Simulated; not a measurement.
# Yb2Tl2, PBE: a self-consistent calculation at fixed positions

Program: an electronic-structure code (development build), plane waves with its own PAW datasets. The cell is strained, with displaced atoms. It was generated, and needn't be a real material.

## Input

Lengths are in Å, energies in eV and positions fractional. Keys for the starting density, mixing and convergence are left out.

```yaml
crystal:
  lattice:
    - [7.731017, 0.015771, -0.030696]
    - [0.007886, 3.920976, 0.001185]
    - [-0.015348, 0.001185, 3.842823]
  atoms:
    - { symbol: Yb, position: [0.254301, 0.509152, 0.476464] }
    - { symbol: Yb, position: [0.752206, 0.489955, 0.529276] }
    - { symbol: Tl, position: [0.001476, 0.020597, 0.974131] }
    - { symbol: Tl, position: [0.496367, 0.016034, 0.996367] }
kpoints:
  mp_grid: { grid: [3, 5, 5], shift: [0.5, 0.5, 0.5] }
magnetization:
  spin_polarized: false
scf:
  occupations: { method: gaussian, width: 0.0381 }
  lower_state_search: "off"
hamiltonian:
  pseudopotentials: { kind: paw }
  xc: pbe
basis:
  ecutwfc: 420
```

## Result

- Free energy: -50479.9590 eV per cell, -12619.9898 eV per atom (its zero depends on the PAW datasets)
- Energy extrapolated to zero smearing: -50479.9561 eV per cell
- Valence electrons: 74
- k-points at the start of the run: 38
- Spin: not polarised

Electrons near each atom are the smooth valence density's integral over a sphere (radii in Å: Yb 1.40, Tl 1.40). The spheres may overlap, only waves up to 11 Å⁻¹ are summed, and the values aren't ionic charges.

| Atom | Electrons |
|---|---|
| Yb 1 | 21.99 |
| Yb 2 | 21.99 |
| Tl 3 | 11.35 |
| Tl 4 | 11.36 |

Long-wave Fourier components of the smooth valence density, as its integral over the cell times exp(-iG·r), in electrons:

| h k l | d, Å | Re | Im |
|---|---|---|---|
| 1 0 0 | 7.731 | -0.29 | -0.37 |
| 0 1 0 | 3.921 | -19.9 | -2.14 |
| 2 0 0 | 3.865 | -19.8 | 1.77 |
| 0 0 1 | 3.843 | -19.4 | 2.28 |
| 1 1 0 | 3.503 | 2.34 | -0.53 |
| 1 -1 0 | 3.491 | -1.92 | 0.02 |
| 1 0 -1 | 3.452 | 5.98 | -1.38 |
| 1 0 1 | 3.430 | -5.70 | 1.07 |
| 2 1 0 | 2.758 | 43.5 | -2.45 |
| 2 -1 0 | 2.747 | 43.4 | 0.23 |
| 0 1 1 | 2.745 | 43.3 | -0.75 |
| 0 1 -1 | 2.744 | 42.4 | -1.91 |
| 2 0 -1 | 2.736 | 42.8 | -1.67 |
| 2 0 1 | 2.714 | 42.6 | -0.50 |

This state isn't known to be the ground state.
